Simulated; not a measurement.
# V2O4, r2SCAN with spin-orbit coupling: a self-consistent calculation at fixed positions

Program: an electronic-structure code (development build), plane waves with its own PAW datasets. The cell is a known structure type with other elements put in, at an estimated volume. It was generated, and needn't be a real material.

## Input

Lengths are in Å, energies in eV and positions fractional. Keys for the starting density, mixing and convergence are left out.

```yaml
crystal:
  lattice:
    - [4.536868, 0.0, 0.0]
    - [0.0, 4.536868, 0.0]
    - [0.0, 0.0, 3.1377]
  atoms:
    - { symbol: V, position: [0.0, 0.0, 0.0], spin: 2, spin_axis: [0.0, 0.0, 1.0] }
    - { symbol: V, position: [0.5, 0.5, 0.5], spin: 2, spin_axis: [0.0, 0.0, 1.0] }
    - { symbol: O, position: [0.3058, 0.3058, 0.0] }
    - { symbol: O, position: [0.1942, 0.8058, 0.5] }
    - { symbol: O, position: [0.6942, 0.6942, 0.0] }
    - { symbol: O, position: [0.8058, 0.1942, 0.5] }
kpoints:
  mp_grid: { grid: [4, 4, 6], shift: [0.0, 0.0, 0.0] }
magnetization:
  noncollinear: true
  spin_orbit: true
scf:
  occupations: { method: fermi_dirac }
hamiltonian:
  pseudopotentials: { kind: paw_fr }
  xc: r2scan
basis:
  ecutwfc: 500
```

## Result

- Free energy: -8111.3119 eV per cell, -1351.8853 eV per atom (its zero depends on the PAW datasets)
- Energy extrapolated to zero smearing: -8111.2740 eV per cell
- Valence electrons: 50
- k-points at the start of the run: 24
- Spin: spinor wavefunctions
- Total spin moment of the cell: about (0.0, 0.0, 2.0) μB

Electrons near each atom are the smooth valence density's integral over a sphere (radii in Å: V 1.40, O 0.95). The spheres may overlap, only waves up to 11 Å⁻¹ are summed, and the values aren't ionic charges. The spin moments are the program's own, under a smooth weight round each atom that overlaps its neighbours', so an atom can show some of a neighbour's spin and they needn't add up to the total.

| Atom | Electrons | Spin moment (x, y, z), μB |
|---|---|---|
| V 1 | 12.72 | 0.00, 0.00, 1.01 |
| V 2 | 12.72 | 0.00, 0.00, 1.01 |
| O 3 | 5.71 | 0.00, 0.00, 0.07 |
| O 4 | 5.71 | 0.00, 0.00, 0.07 |
| O 5 | 5.71 | 0.00, 0.00, 0.07 |
| O 6 | 5.71 | 0.00, 0.00, 0.07 |

Long-wave Fourier components of the smooth valence density, as its integral over the cell times exp(-iG·r), in electrons:

| h k l | d, Å | Re | Im |
|---|---|---|---|
| 1 1 0 | 3.208 | 19.1 | 0.00 |
| 1 -1 0 | 3.208 | 19.1 | 0.00 |
| 0 1 1 | 2.581 | 8.96 | 0.00 |
| 0 1 -1 | 2.581 | 8.96 | 0.00 |
| 1 0 1 | 2.581 | 8.96 | 0.00 |
| 1 0 -1 | 2.581 | 8.96 | 0.00 |
| 0 2 0 | 2.268 | 2.19 | 0.00 |
| 2 0 0 | 2.268 | 2.19 | 0.00 |
| 1 1 1 | 2.243 | -12.3 | 0.00 |
| 1 1 -1 | 2.243 | -12.3 | 0.00 |
| 1 -1 1 | 2.243 | 12.3 | 0.00 |
| 1 -1 -1 | 2.243 | 12.3 | 0.00 |
| 1 2 0 | 2.029 | 7.59 | 0.00 |
| 1 -2 0 | 2.029 | -7.59 | 0.00 |

This state isn't known to be the ground state.
